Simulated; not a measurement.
# Sb2Cl12Rb4, RPBE: a self-consistent calculation at fixed positions

Program: an electronic-structure code (development build), plane waves with its own PAW datasets. The cell is disordered. It was generated, and needn't be a real material.

## Input

Lengths are in Å, energies in eV and positions fractional. Keys for the starting density, mixing and convergence are left out.

```yaml
crystal:
  lattice:
    - [7.48044, 0.438948, 1.064936]
    - [-1.263167, 7.892845, -1.105138]
    - [0.792686, 0.449365, 8.939554]
  atoms:
    - { symbol: Sb, position: [0.203809, 0.456129, 0.907611] }
    - { symbol: Sb, position: [0.273053, 0.737559, 0.502751] }
    - { symbol: Cl, position: [0.115707, 0.24878, 0.656588] }
    - { symbol: Cl, position: [0.993847, 0.616203, 0.743978] }
    - { symbol: Cl, position: [0.150201, 0.937331, 0.777204] }
    - { symbol: Cl, position: [0.951377, 0.168181, 0.927003] }
    - { symbol: Cl, position: [0.089186, 0.9379, 0.360718] }
    - { symbol: Cl, position: [0.889853, 0.989619, 0.622539] }
    - { symbol: Cl, position: [0.83228, 0.442967, 0.067063] }
    - { symbol: Cl, position: [0.91325, 0.011116, 0.167737] }
    - { symbol: Cl, position: [0.257157, 0.721663, 0.179867] }
    - { symbol: Cl, position: [0.700149, 0.140933, 0.403704] }
    - { symbol: Cl, position: [0.039971, 0.753427, 0.00625] }
    - { symbol: Cl, position: [0.438096, 0.001636, 0.281039] }
    - { symbol: Rb, position: [0.739324, 0.638223, 0.42072] }
    - { symbol: Rb, position: [0.64609, 0.312226, 0.765374] }
    - { symbol: Rb, position: [0.178521, 0.337486, 0.290154] }
    - { symbol: Rb, position: [0.641723, 0.827564, 0.936535] }
kpoints:
  mp_grid: { grid: [3, 3, 2], shift: [0.5, 0.0, 0.0] }
magnetization:
  spin_polarized: false
scf:
  occupations: { method: methfessel_paxton, width: 0.0222 }
  lower_state_search: "off"
hamiltonian:
  pseudopotentials: { kind: paw }
  xc: rpbe
total_charge: -1
basis:
  ecutwfc: 420
```

## Result

- Free energy: -39079.0946 eV per cell, -2171.0608 eV per atom (its zero depends on the PAW datasets)
- Energy extrapolated to zero smearing: -39079.0944 eV per cell
- Valence electrons: 151
- k-points at the start of the run: 10
- Spin: not polarised

Electrons near each atom are the smooth valence density's integral over a sphere (radii in Å: Sb 1.40, Cl 1.28, Rb 1.40). The spheres may overlap, only waves up to 11 Å⁻¹ are summed, and the values aren't ionic charges.

| Atom | Electrons |
|---|---|
| Sb 1 | 12.82 |
| Sb 2 | 12.82 |
| Cl 3 | 6.22 |
| Cl 4 | 6.24 |
| Cl 5 | 6.19 |
| Cl 6 | 6.22 |
| Cl 7 | 6.20 |
| Cl 8 | 6.24 |
| Cl 9 | 6.24 |
| Cl 10 | 6.18 |
| Cl 11 | 6.25 |
| Cl 12 | 6.19 |
| Cl 13 | 6.24 |
| Cl 14 | 6.19 |
| Rb 15 | 7.46 |
| Rb 16 | 7.47 |
| Rb 17 | 7.47 |
| Rb 18 | 7.47 |

Long-wave Fourier components of the smooth valence density, as its integral over the cell times exp(-iG·r), in electrons:

| h k l | d, Å | Re | Im |
|---|---|---|---|
| 0 0 1 | 8.719 | 2.81 | 3.54 |
| 0 1 0 | 7.990 | 4.07 | 11.3 |
| 1 0 0 | 7.331 | 32.8 | -15.3 |
| 1 0 1 | 6.343 | 8.86 | 13.0 |
| 0 1 -1 | 6.130 | -19.2 | 3.80 |
| 1 -1 0 | 5.684 | -11.2 | 11.6 |
| 0 1 1 | 5.678 | -5.95 | -15.9 |
| 1 -1 1 | 5.345 | 1.14 | 13.0 |
| 1 1 0 | 5.158 | 13.6 | 7.34 |
| 1 0 -1 | 5.085 | 10.3 | -5.19 |
| 1 1 1 | 4.661 | -17.6 | 7.07 |
| 0 0 2 | 4.359 | 2.23 | 17.4 |
| 1 -1 -1 | 4.335 | 3.33 | 4.47 |
| 1 1 -1 | 4.247 | -6.41 | 5.09 |

This state isn't known to be the ground state.
